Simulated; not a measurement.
# HoAl, a composed functional: a self-consistent calculation at fixed positions

Program: an electronic-structure code (development build), plane waves with its own PAW datasets. The cell is a known structure type with other elements put in, then strained and with its atoms displaced. It was generated, and needn't be a real material.

## Input

Lengths are in Å, energies in eV and positions fractional. Keys for the starting density, mixing and convergence are left out.

```yaml
crystal:
  lattice:
    - [0.053772, 2.619382, 2.56088]
    - [2.55015, 0.011362, 2.60329]
    - [2.489196, 2.600837, 0.072316]
  atoms:
    - { symbol: Ho, position: [0.015684, 0.988511, 0.008974], spin: 4.0 }
    - { symbol: Al, position: [0.510385, 0.492479, 0.501219] }
kpoints:
  mp_grid: { grid: [4, 4, 4], shift: [0, 0, 0] }
magnetization:
  spin_polarized: true
scf:
  occupations: { method: methfessel_paxton, width: 0.0113 }
hamiltonian:
  pseudopotentials: { kind: paw }
  xc:
    exchange: pbe
    correlation: pbe
    exx: { coeff: 0.411, omega: 0.147 }
basis:
  ecutwfc: 420
```

## Result

The hybrid ran on the mesh above. Its free energy and density were then corrected to a 6×6×6 mesh, by adding the change that a PBE run showed between the two meshes.

- Free energy: -11856.1219 eV per cell, -5928.0609 eV per atom (its zero depends on the PAW datasets)
- Valence electrons: 24
- k-points at the start of the run: 36
- Spin: collinear
- Total spin moment of the cell: about 4.0 μB

Electrons near each atom are the smooth valence density's integral over a sphere (radii in Å: Ho 1.40, Al 1.40). The spheres may overlap, only waves up to 11 Å⁻¹ are summed, and the values aren't ionic charges. The spin moments are the program's own, from other spheres that don't overlap.

| Atom | Electrons | Spin moment, μB |
|---|---|---|
| Ho 1 | 19.38 | 4.01 |
| Al 2 | 2.75 | -0.01 |

Long-wave Fourier components of the smooth valence density, as its integral over the cell times exp(-iG·r), in electrons:

| h k l | d, Å | Re | Im |
|---|---|---|---|
| 1 1 1 | 2.994 | 12.9 | -1.10 |
| 0 1 0 | 2.977 | 12.8 | 0.94 |
| 1 0 0 | 2.908 | 12.6 | -1.26 |
| 0 0 1 | 2.881 | 12.6 | -0.73 |
| 1 0 1 | 2.604 | 12.0 | -1.85 |
| 1 1 0 | 2.544 | 11.8 | -0.31 |
| 0 1 1 | 2.491 | 11.6 | 0.19 |
| 2 1 1 | 1.831 | 7.98 | -1.48 |
| 1 2 1 | 1.822 | 8.04 | -0.09 |
| 0 1 -1 | 1.809 | 7.92 | 1.04 |
| 1 -1 0 | 1.803 | 7.82 | -1.36 |
| 1 1 2 | 1.797 | 7.83 | -1.12 |
| 1 0 -1 | 1.740 | 7.55 | -0.32 |
| 2 1 2 | 1.571 | 6.45 | -1.54 |

This state isn't known to be the ground state. An open f shell has many self-consistent states, and a run often ends in a higher one.
